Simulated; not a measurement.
# Mo2Zn2N8, a composed functional: a self-consistent calculation at fixed positions

Program: an electronic-structure code (development build), plane waves with its own PAW datasets. The cell is a known structure type with other elements put in, at an estimated volume. It was generated, and needn't be a real material.

## Input

Lengths are in Å, energies in eV and positions fractional. Keys for the starting density, mixing and convergence are left out.

```yaml
crystal:
  lattice:
    - [4.75530795, 0.0, 0.0]
    - [0.0, 5.8079939, 0.0]
    - [-0.02690393, 0.0, 4.95565269]
  atoms:
    - { symbol: Mo, position: [0.0, 0.8119, 0.25] }
    - { symbol: Mo, position: [0.0, 0.1881, 0.75] }
    - { symbol: Zn, position: [0.5, 0.69182, 0.75] }
    - { symbol: Zn, position: [0.5, 0.30818, 0.25] }
    - { symbol: "N", position: [0.2538, 0.6236, 0.4014] }
    - { symbol: "N", position: [0.7462, 0.6236, 0.0986] }
    - { symbol: "N", position: [0.7462, 0.3764, 0.5986] }
    - { symbol: "N", position: [0.2538, 0.3764, 0.9014] }
    - { symbol: "N", position: [0.7835, 0.895, 0.5603] }
    - { symbol: "N", position: [0.2165, 0.895, 0.9397] }
    - { symbol: "N", position: [0.2165, 0.105, 0.4397] }
    - { symbol: "N", position: [0.7835, 0.105, 0.0603] }
kpoints:
  mp_grid: { grid: [4, 3, 4], shift: [0.0, 0.5, 0.0] }
magnetization:
  spin_polarized: false
scf:
  occupations: { method: gaussian, width: 0.121 }
  lower_state_search: "off"
hamiltonian:
  pseudopotentials: { kind: paw }
  xc:
    exchange: { pbe: { weight: 1.0, kappa: 1.261, mu: 0.1399 } }
    correlation: { pbe: { weight: 1.0, beta: 0.0401 } }
basis:
  ecutwfc: 420
```

## Result

- Free energy: -19445.0932 eV per cell, -1620.4244 eV per atom (its zero depends on the PAW datasets)
- Energy extrapolated to zero smearing: -19445.0489 eV per cell
- Valence electrons: 92
- k-points at the start of the run: 20
- Spin: not polarised

Electrons near each atom are the smooth valence density's integral over a sphere (radii in Å: Mo 1.40, Zn 1.40, N 1.02). The spheres may overlap, only waves up to 11 Å⁻¹ are summed, and the values aren't ionic charges.

| Atom | Electrons |
|---|---|
| Mo 1 | 14.09 |
| Mo 2 | 14.09 |
| Zn 3 | 11.58 |
| Zn 4 | 11.58 |
| N 5 | 4.79 |
| N 6 | 4.79 |
| N 7 | 4.79 |
| N 8 | 4.79 |
| N 9 | 4.74 |
| N 10 | 4.74 |
| N 11 | 4.74 |
| N 12 | 4.74 |

Long-wave Fourier components of the smooth valence density, as its integral over the cell times exp(-iG·r), in electrons:

| h k l | d, Å | Re | Im |
|---|---|---|---|
| 0 1 0 | 5.808 | 2.54 | 0.00 |
| 1 0 0 | 4.755 | 4.21 | 0.00 |
| 0 1 1 | 3.770 | 2.57 | 0.00 |
| 0 1 -1 | 3.770 | -2.57 | 0.00 |
| 1 1 0 | 3.679 | 16.2 | 0.00 |
| 1 -1 0 | 3.679 | 16.2 | 0.00 |
| 1 1 -1 | 2.960 | -28.8 | 0.00 |
| 1 -1 -1 | 2.960 | 28.8 | 0.00 |
| 1 1 1 | 2.948 | 28.4 | 0.00 |
| 1 -1 1 | 2.948 | -28.4 | 0.00 |
| 0 2 0 | 2.904 | -19.3 | 0.00 |
| 0 2 1 | 2.506 | 8.25 | 0.00 |
| 0 2 -1 | 2.506 | -8.25 | 0.00 |
| 1 2 0 | 2.478 | 2.91 | 0.00 |

This state isn't known to be the ground state.
